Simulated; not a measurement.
# Cs2Cr2Cl6, PBE: a self-consistent calculation at fixed positions

Program: an electronic-structure code (development build), plane waves with its own PAW datasets. The cell is disordered. It was generated, and needn't be a real material.

## Input

Lengths are in Å, energies in eV and positions fractional. Keys for the starting density, mixing and convergence are left out.

```yaml
crystal:
  lattice:
    - [5.493209, -0.805219, 0.314429]
    - [-0.481051, 7.936099, -0.242352]
    - [0.899969, -0.124789, 7.251206]
  atoms:
    - { symbol: Cs, position: [0.6959, 0.55295, 0.001213] }
    - { symbol: Cs, position: [0.588488, 0.047496, 0.204399] }
    - { symbol: Cr, position: [0.134013, 0.379967, 0.643003] }
    - { symbol: Cr, position: [0.612532, 0.774797, 0.59084] }
    - { symbol: Cl, position: [0.190385, 0.045542, 0.614288] }
    - { symbol: Cl, position: [0.647427, 0.115752, 0.718373] }
    - { symbol: Cl, position: [0.184148, 0.229876, 0.967784] }
    - { symbol: Cl, position: [0.051638, 0.657102, 0.464742] }
    - { symbol: Cl, position: [0.067964, 0.380925, 0.276556] }
    - { symbol: Cl, position: [0.160579, 0.909402, 0.915791] }
kpoints:
  mp_grid: { grid: [4, 3, 3], shift: [0.5, 0.5, 0.5] }
magnetization:
  spin_polarized: false
scf:
  occupations: { method: fermi_dirac }
  lower_state_search: "off"
hamiltonian:
  pseudopotentials: { kind: paw }
  xc: pbe
basis:
  ecutwfc: 420
```

## Result

- Free energy: -24570.9909 eV per cell, -2457.0991 eV per atom (its zero depends on the PAW datasets)
- Energy extrapolated to zero smearing: -24570.5475 eV per cell
- Valence electrons: 88
- k-points at the start of the run: 18
- Spin: not polarised

Electrons near each atom are the smooth valence density's integral over a sphere (radii in Å: Cs 1.40, Cr 1.40, Cl 1.28). The spheres may overlap, only waves up to 11 Å⁻¹ are summed, and the values aren't ionic charges.

| Atom | Electrons |
|---|---|
| Cs 1 | 6.68 |
| Cs 2 | 6.69 |
| Cr 3 | 12.57 |
| Cr 4 | 12.56 |
| Cl 5 | 6.15 |
| Cl 6 | 6.14 |
| Cl 7 | 6.15 |
| Cl 8 | 6.12 |
| Cl 9 | 6.17 |
| Cl 10 | 6.19 |

Long-wave Fourier components of the smooth valence density, as its integral over the cell times exp(-iG·r), in electrons:

| h k l | d, Å | Re | Im |
|---|---|---|---|
| 0 1 0 | 7.783 | 1.65 | -3.86 |
| 0 0 1 | 7.187 | -11.1 | 17.2 |
| 1 0 0 | 5.360 | 6.31 | -7.22 |
| 0 1 -1 | 5.329 | 3.53 | -11.9 |
| 0 1 1 | 5.232 | 3.27 | -4.36 |
| 1 -1 0 | 4.894 | 1.20 | 13.1 |
| 1 0 1 | 4.704 | 2.67 | 1.02 |
| 1 -1 1 | 4.407 | -0.59 | -7.44 |
| 1 1 0 | 4.052 | -26.7 | -8.49 |
| 1 0 -1 | 3.979 | -6.56 | 1.13 |
| 0 2 0 | 3.891 | -1.80 | 4.82 |
| 1 -1 -1 | 3.760 | 8.48 | -23.3 |
| 1 1 1 | 3.729 | 19.0 | -6.75 |
| 0 0 2 | 3.594 | 5.27 | -18.8 |

This state isn't known to be the ground state.
